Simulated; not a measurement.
# Se7KP2Sn, PBE with spin-orbit coupling: a self-consistent calculation at fixed positions

Program: an electronic-structure code (development build), plane waves with its own PAW datasets. The cell is a known structure type with other elements put in, at an estimated volume. It was generated, and needn't be a real material.

## Input

Lengths are in Å, energies in eV and positions fractional. Keys for the starting density, mixing and convergence are left out.

```yaml
crystal:
  lattice:
    - [4.554024, 5.187849, 0.0]
    - [4.554024, -5.187849, 0.0]
    - [1.017596, 0.0, -6.493812]
  atoms:
    - { symbol: Se, position: [0.7083, 0.6281, 0.296] }
    - { symbol: Se, position: [0.3719, 0.2917, 0.704] }
    - { symbol: Se, position: [0.8905, 0.5137, 0.824] }
    - { symbol: Se, position: [0.4863, 0.1095, 0.176] }
    - { symbol: K, position: [0.916, 0.084, 0.5] }
    - { symbol: P, position: [0.9627, 0.6395, 0.0868] }
    - { symbol: P, position: [0.3605, 0.0373, 0.9132] }
    - { symbol: Sn, position: [0.5, 0.5, 0.0] }
    - { symbol: Se, position: [0.0375, 0.9625, 0.0] }
    - { symbol: Se, position: [0.1772, 0.5294, 0.2538] }
    - { symbol: Se, position: [0.4706, 0.8228, 0.7462] }
kpoints:
  mp_grid: { grid: [3, 3, 3], shift: [0.5, 0.5, 0.5] }
magnetization:
  noncollinear: true
  spin_orbit: true
scf:
  occupations: { method: fermi_dirac, width: 0.0321 }
hamiltonian:
  pseudopotentials: { kind: paw_fr }
  xc: pbe
basis:
  ecutwfc: 420
```

## Result

- Free energy: -47362.6400 eV per cell, -4305.6945 eV per atom (its zero depends on the PAW datasets)
- Energy extrapolated to zero smearing: -47362.6257 eV per cell
- Valence electrons: 145
- k-points at the start of the run: 10
- Spin: spinor wavefunctions, with every site's spin moment under 0.01 μB

Electrons near each atom are the smooth valence density's integral over a sphere (radii in Å: Se 1.40, K 1.40, P 1.39, Sn 1.40). The spheres may overlap, only waves up to 11 Å⁻¹ are summed, and the values aren't ionic charges.

| Atom | Electrons |
|---|---|
| Se 1 | 15.21 |
| Se 2 | 15.21 |
| Se 3 | 15.19 |
| Se 4 | 15.19 |
| K 5 | 7.80 |
| P 6 | 5.56 |
| P 7 | 5.56 |
| Sn 8 | 12.24 |
| Se 9 | 15.22 |
| Se 10 | 15.21 |
| Se 11 | 15.21 |

Long-wave Fourier components of the smooth valence density, as its integral over the cell times exp(-iG·r), in electrons:

| h k l | d, Å | Re | Im |
|---|---|---|---|
| 0 1 0 | 6.798 | -15.2 | 5.89 |
| 1 0 0 | 6.798 | -15.2 | -5.89 |
| 0 0 1 | 6.494 | 29.8 | 0.00 |
| 1 -1 0 | 5.188 | 11.7 | -16.9 |
| 0 1 1 | 4.997 | 4.92 | 11.6 |
| 1 0 1 | 4.997 | 4.92 | -11.6 |
| 1 1 0 | 4.499 | -17.3 | 0.00 |
| 0 1 -1 | 4.443 | -5.08 | -0.93 |
| 1 0 -1 | 4.443 | -5.08 | 0.93 |
| 1 -1 1 | 4.053 | 2.09 | -20.2 |
| 1 -1 -1 | 4.053 | 2.09 | -20.2 |
| 1 1 1 | 3.999 | 25.2 | 0.00 |
| 1 1 -1 | 3.456 | -9.30 | 0.00 |
| 0 2 0 | 3.399 | 30.5 | -16.8 |

This state isn't known to be the ground state.
